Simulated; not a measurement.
# RbF6Nb, PBE: a self-consistent calculation at fixed positions

Program: an electronic-structure code (development build), plane waves with its own PAW datasets. The cell is a known structure type with other elements put in, then strained and with its atoms displaced. It was generated, and needn't be a real material.

## Input

Lengths are in Å, energies in eV and positions fractional. Keys for the starting density, mixing and convergence are left out.

```yaml
crystal:
  lattice:
    - [3.885002, 2.235497, 2.714595]
    - [-3.852309, 2.257855, 2.648673]
    - [0.03571, -4.556431, 2.734281]
  atoms:
    - { symbol: Rb, position: [0.006858, 0.005879, 0.994583] }
    - { symbol: F, position: [0.207594, 0.582605, 0.300327] }
    - { symbol: F, position: [0.306539, 0.213461, 0.583674] }
    - { symbol: F, position: [0.583118, 0.302076, 0.203419] }
    - { symbol: F, position: [0.788073, 0.418163, 0.694708] }
    - { symbol: F, position: [0.690942, 0.788337, 0.424261] }
    - { symbol: F, position: [0.41528, 0.691189, 0.790667] }
    - { symbol: Nb, position: [0.496484, 0.493165, 0.506895] }
kpoints:
  mp_grid: { grid: [4, 4, 4], shift: [0.0, 0.0, 0.5] }
magnetization:
  spin_polarized: false
scf:
  occupations: { method: fermi_dirac }
  lower_state_search: "off"
hamiltonian:
  pseudopotentials: { kind: paw }
  xc: pbe
basis:
  ecutwfc: 420
```

## Result

- Free energy: -12678.1349 eV per cell, -1584.7669 eV per atom (its zero depends on the PAW datasets)
- Energy extrapolated to zero smearing: -12678.1349 eV per cell
- Valence electrons: 64
- k-points at the start of the run: 32
- Spin: not polarised

Electrons near each atom are the smooth valence density's integral over a sphere (radii in Å: Rb 1.40, F 0.96, Nb 1.40). The spheres may overlap, only waves up to 11 Å⁻¹ are summed, and the values aren't ionic charges.

| Atom | Electrons |
|---|---|
| Rb 1 | 7.43 |
| F 2 | 6.74 |
| F 3 | 6.80 |
| F 4 | 6.74 |
| F 5 | 6.77 |
| F 6 | 6.76 |
| F 7 | 6.77 |
| Nb 8 | 12.98 |

Long-wave Fourier components of the smooth valence density, as its integral over the cell times exp(-iG·r), in electrons:

| h k l | d, Å | Re | Im |
|---|---|---|---|
| 0 0 1 | 5.248 | -15.3 | 0.85 |
| 1 0 0 | 5.184 | -15.8 | -0.51 |
| 0 1 0 | 5.124 | -15.9 | -0.70 |
| 0 1 -1 | 3.922 | 13.2 | 0.16 |
| 1 0 -1 | 3.903 | 13.4 | 0.12 |
| 1 -1 0 | 3.868 | 13.0 | -0.15 |
| 1 0 1 | 3.505 | 12.7 | -0.64 |
| 1 1 0 | 3.455 | 12.8 | 0.37 |
| 0 1 1 | 3.455 | 12.6 | -0.48 |
| 1 -1 1 | 3.137 | -8.54 | 0.92 |
| 1 1 -1 | 3.119 | -7.76 | -0.96 |
| 1 -1 -1 | 3.091 | -8.53 | -1.14 |
| 1 1 1 | 2.699 | 23.1 | 0.13 |
| 0 0 2 | 2.624 | -2.06 | -1.11 |

This state isn't known to be the ground state.
